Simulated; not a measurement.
# Cs2S4Ag6, a composed functional: a self-consistent calculation at fixed positions

Program: an electronic-structure code (development build), plane waves with its own PAW datasets. The cell is strained, with displaced atoms. It was generated, and needn't be a real material.

## Input

Lengths are in Å, energies in eV and positions fractional. Keys for the starting density, mixing and convergence are left out.

```yaml
crystal:
  lattice:
    - [0.022021, 4.364552, 0.014166]
    - [8.166374, -2.141097, -0.060501]
    - [3.602364, -0.00921, -8.217536]
  atoms:
    - { symbol: Cs, position: [0.135806, 0.272901, 0.958585] }
    - { symbol: Cs, position: [0.864036, 0.724906, 0.040417] }
    - { symbol: S, position: [0.196676, 0.382245, 0.319634] }
    - { symbol: S, position: [0.803633, 0.611761, 0.683698] }
    - { symbol: Ag, position: [0.594441, 0.192446, 0.351383] }
    - { symbol: Ag, position: [0.417142, 0.812457, 0.644161] }
    - { symbol: Ag, position: [0.674722, 0.375729, 0.572686] }
    - { symbol: Ag, position: [0.31075, 0.61755, 0.427792] }
    - { symbol: Ag, position: [0.067629, 0.115298, 0.601989] }
    - { symbol: Ag, position: [0.950098, 0.886469, 0.397151] }
    - { symbol: S, position: [0.516101, 0.039483, 0.763911] }
    - { symbol: S, position: [0.477193, 0.959272, 0.233829] }
kpoints:
  mp_grid: { grid: [4, 3, 3], shift: [0.5, 0.0, 0.0] }
magnetization:
  spin_polarized: false
scf:
  occupations: { method: fermi_dirac }
  lower_state_search: "off"
hamiltonian:
  pseudopotentials: { kind: paw }
  xc:
    exchange: { pbe: { weight: 1.0, kappa: 0.901, mu: 0.1734 } }
    correlation: lda
basis:
  ecutwfc: 420
```

## Result

- Free energy: -60676.8698 eV per cell, -5056.4058 eV per atom (its zero depends on the PAW datasets)
- Energy extrapolated to zero smearing: -60676.8689 eV per cell
- Valence electrons: 156
- k-points at the start of the run: 18
- Spin: not polarised

Electrons near each atom are the smooth valence density's integral over a sphere (radii in Å: Cs 1.40, S 1.32, Ag 1.40). The spheres may overlap, only waves up to 11 Å⁻¹ are summed, and the values aren't ionic charges.

| Atom | Electrons |
|---|---|
| Cs 1 | 6.71 |
| Cs 2 | 6.71 |
| S 3 | 5.33 |
| S 4 | 5.30 |
| Ag 5 | 18.06 |
| Ag 6 | 18.06 |
| Ag 7 | 18.07 |
| Ag 8 | 18.06 |
| Ag 9 | 18.11 |
| Ag 10 | 18.08 |
| S 11 | 5.37 |
| S 12 | 5.35 |

Long-wave Fourier components of the smooth valence density, as the integral over the cell of the density times exp(-iG·r), in electrons:

| h k l | d, Å | Re | Im |
|---|---|---|---|
| 0 0 1 | 8.194 | -71.2 | -0.23 |
| 0 1 0 | 7.468 | 14.2 | -1.01 |
| 0 1 1 | 7.160 | -5.47 | 0.74 |
| 0 1 -1 | 4.655 | -1.82 | 0.25 |
| 0 1 2 | 4.434 | -14.5 | -0.35 |
| 1 0 0 | 4.203 | -8.99 | -1.39 |
| 1 -1 0 | 4.176 | -4.47 | -1.41 |
| 0 0 2 | 4.097 | 14.1 | -0.19 |
| 0 2 1 | 4.083 | -1.41 | -0.58 |
| 1 -1 -1 | 3.916 | 6.77 | -0.25 |
| 1 0 1 | 3.916 | 9.46 | 0.24 |
| 0 2 0 | 3.734 | -16.6 | 0.65 |
| 1 0 -1 | 3.585 | 6.06 | 2.52 |
| 0 2 2 | 3.580 | 2.51 | 0.62 |

This state isn't known to be the ground state.
